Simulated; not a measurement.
# Sn2Li2Mg2Pd2, r2SCAN: a self-consistent calculation at fixed positions

Program: an electronic-structure code (development build), plane waves with its own PAW datasets. The cell is strained, with displaced atoms. It was generated, and needn't be a real material.

## Input

Lengths are in Å, energies in eV and positions fractional. Keys for the starting density, mixing and convergence are left out.

```yaml
crystal:
  lattice:
    - [-3.220024, -0.004427, 3.213515]
    - [3.219376, -0.005905, 3.212867]
    - [-0.001478, 6.416135, -0.010332]
  atoms:
    - { symbol: Sn, position: [0.02199, 0.970565, 0.004338] }
    - { symbol: Sn, position: [0.480439, 0.512439, 0.500346] }
    - { symbol: Li, position: [0.028824, 0.487223, 0.76214] }
    - { symbol: Li, position: [0.521365, 0.015297, 0.23372] }
    - { symbol: Mg, position: [0.030207, 0.000102, 0.506395] }
    - { symbol: Mg, position: [0.525805, 0.539216, 0.000135] }
    - { symbol: Pd, position: [0.000183, 0.496558, 0.237527] }
    - { symbol: Pd, position: [0.50002, 0.993149, 0.738876] }
kpoints:
  mp_grid: { grid: [4, 4, 3], shift: [0.5, 0.5, 0.5] }
magnetization:
  spin_polarized: false
scf:
  occupations: { method: fermi_dirac }
  lower_state_search: "off"
hamiltonian:
  pseudopotentials: { kind: paw }
  xc: r2scan
basis:
  ecutwfc: 500
```

## Result

- Free energy: -30316.1687 eV per cell, -3789.5211 eV per atom (its zero depends on the PAW datasets)
- Energy extrapolated to zero smearing: -30316.1128 eV per cell
- Valence electrons: 90
- k-points at the start of the run: 24
- Spin: not polarised

Electrons near each atom are the smooth valence density's integral over a sphere (radii in Å: Sn 1.40, Li 1.40, Mg 1.40, Pd 1.40). The spheres may overlap, only waves up to 11 Å⁻¹ are summed, and the values aren't ionic charges.

| Atom | Electrons |
|---|---|
| Sn 1 | 12.43 |
| Sn 2 | 12.38 |
| Li 3 | 2.89 |
| Li 4 | 2.87 |
| Mg 5 | 9.02 |
| Mg 6 | 9.06 |
| Pd 7 | 17.45 |
| Pd 8 | 17.46 |

Long-wave Fourier components of the smooth valence density, as the integral over the cell of the density times exp(-iG·r), in electrons:

| h k l | d, Å | Re | Im |
|---|---|---|---|
| 0 0 1 | 6.416 | 0.61 | 0.07 |
| 1 0 0 | 4.549 | -0.08 | -3.15 |
| 0 1 0 | 4.548 | 0.09 | 4.76 |
| 0 1 -1 | 3.715 | 2.70 | -20.0 |
| 1 0 -1 | 3.715 | 5.10 | 25.4 |
| 1 0 1 | 3.708 | 6.48 | -20.2 |
| 0 1 1 | 3.706 | 0.95 | 25.6 |
| 1 -1 0 | 3.220 | 2.73 | -0.39 |
| 1 1 0 | 3.213 | 2.74 | -3.66 |
| 0 0 2 | 3.208 | 3.72 | -4.87 |
| 1 -1 1 | 2.878 | -1.23 | -1.99 |
| 1 -1 -1 | 2.877 | 0.10 | -2.27 |
| 1 1 -1 | 2.877 | -1.44 | -1.40 |
| 1 1 1 | 2.869 | -0.29 | -1.34 |

This state isn't known to be the ground state.
